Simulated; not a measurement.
# Fe2S8Hf4, a composed functional: a self-consistent calculation at fixed positions

Program: an electronic-structure code (development build), plane waves with its own PAW datasets. The cell is a known structure type with other elements put in, at an estimated volume. It was generated, and needn't be a real material.

## Input

Lengths are in Å, energies in eV and positions fractional. Keys for the starting density, mixing and convergence are left out.

```yaml
crystal:
  lattice:
    - [0.0, 5.206036, 5.206036]
    - [5.206036, 0.0, 5.206036]
    - [5.206036, 5.206036, 0.0]
  atoms:
    - { symbol: Fe, position: [0.0, 0.0, 0.0] }
    - { symbol: Fe, position: [0.25, 0.25, 0.25] }
    - { symbol: S, position: [0.383, 0.383, 0.383] }
    - { symbol: S, position: [0.399, 0.867, 0.867] }
    - { symbol: S, position: [0.383, 0.383, 0.851] }
    - { symbol: S, position: [0.867, 0.399, 0.867] }
    - { symbol: S, position: [0.851, 0.383, 0.383] }
    - { symbol: S, position: [0.867, 0.867, 0.867] }
    - { symbol: S, position: [0.383, 0.851, 0.383] }
    - { symbol: S, position: [0.867, 0.867, 0.399] }
    - { symbol: Hf, position: [0.625, 0.625, 0.625] }
    - { symbol: Hf, position: [0.125, 0.625, 0.625] }
    - { symbol: Hf, position: [0.625, 0.625, 0.125] }
    - { symbol: Hf, position: [0.625, 0.125, 0.625] }
kpoints:
  mp_grid: { grid: [3, 3, 3], shift: [0.0, 0.0, 0.0] }
magnetization:
  spin_polarized: false
scf:
  occupations: { method: fermi_dirac }
  lower_state_search: "off"
hamiltonian:
  pseudopotentials: { kind: paw }
  xc: { exchange: pbe, correlation: lyp }
basis:
  ecutwfc: 420
```

## Result

- Free energy: -79040.1901 eV per cell, -5645.7279 eV per atom (its zero depends on the PAW datasets)
- Energy extrapolated to zero smearing: -79039.8847 eV per cell
- Valence electrons: 184
- k-points at the start of the run: 4
- Spin: not polarised

Electrons near each atom are the smooth valence density's integral over a sphere (radii in Å: Fe 1.40, S 1.32, Hf 1.40). The spheres may overlap, only waves up to 11 Å⁻¹ are summed, and the values aren't ionic charges.

| Atom | Electrons |
|---|---|
| Fe 1 | 15.45 |
| Fe 2 | 15.45 |
| S 3 | 5.59 |
| S 4 | 5.59 |
| S 5 | 5.59 |
| S 6 | 5.59 |
| S 7 | 5.59 |
| S 8 | 5.59 |
| S 9 | 5.59 |
| S 10 | 5.59 |
| Hf 11 | 24.11 |
| Hf 12 | 24.11 |
| Hf 13 | 24.11 |
| Hf 14 | 24.11 |

Long-wave Fourier components of the smooth valence density, as its integral over the cell times exp(-iG·r), in electrons:

| h k l | d, Å | Re | Im |
|---|---|---|---|
| 0 0 1 | 6.011 | -20.1 | 20.1 |
| 0 1 0 | 6.011 | -20.1 | 20.1 |
| 1 0 0 | 6.011 | -20.1 | 20.1 |
| 1 1 1 | 6.011 | -20.1 | -20.1 |
| 0 1 -1 | 3.681 | 25.6 | 0.00 |
| 1 0 -1 | 3.681 | 25.6 | 0.00 |
| 1 1 2 | 3.681 | 25.6 | 0.00 |
| 1 2 1 | 3.681 | 25.6 | 0.00 |
| 1 -1 0 | 3.681 | 25.6 | 0.00 |
| 2 1 1 | 3.681 | 25.6 | 0.00 |
| 0 1 2 | 3.139 | 36.6 | 36.6 |
| 0 2 1 | 3.139 | 36.6 | 36.6 |
| 1 0 2 | 3.139 | 36.6 | 36.6 |
| 1 1 -1 | 3.139 | 36.6 | -36.6 |

This state isn't known to be the ground state.
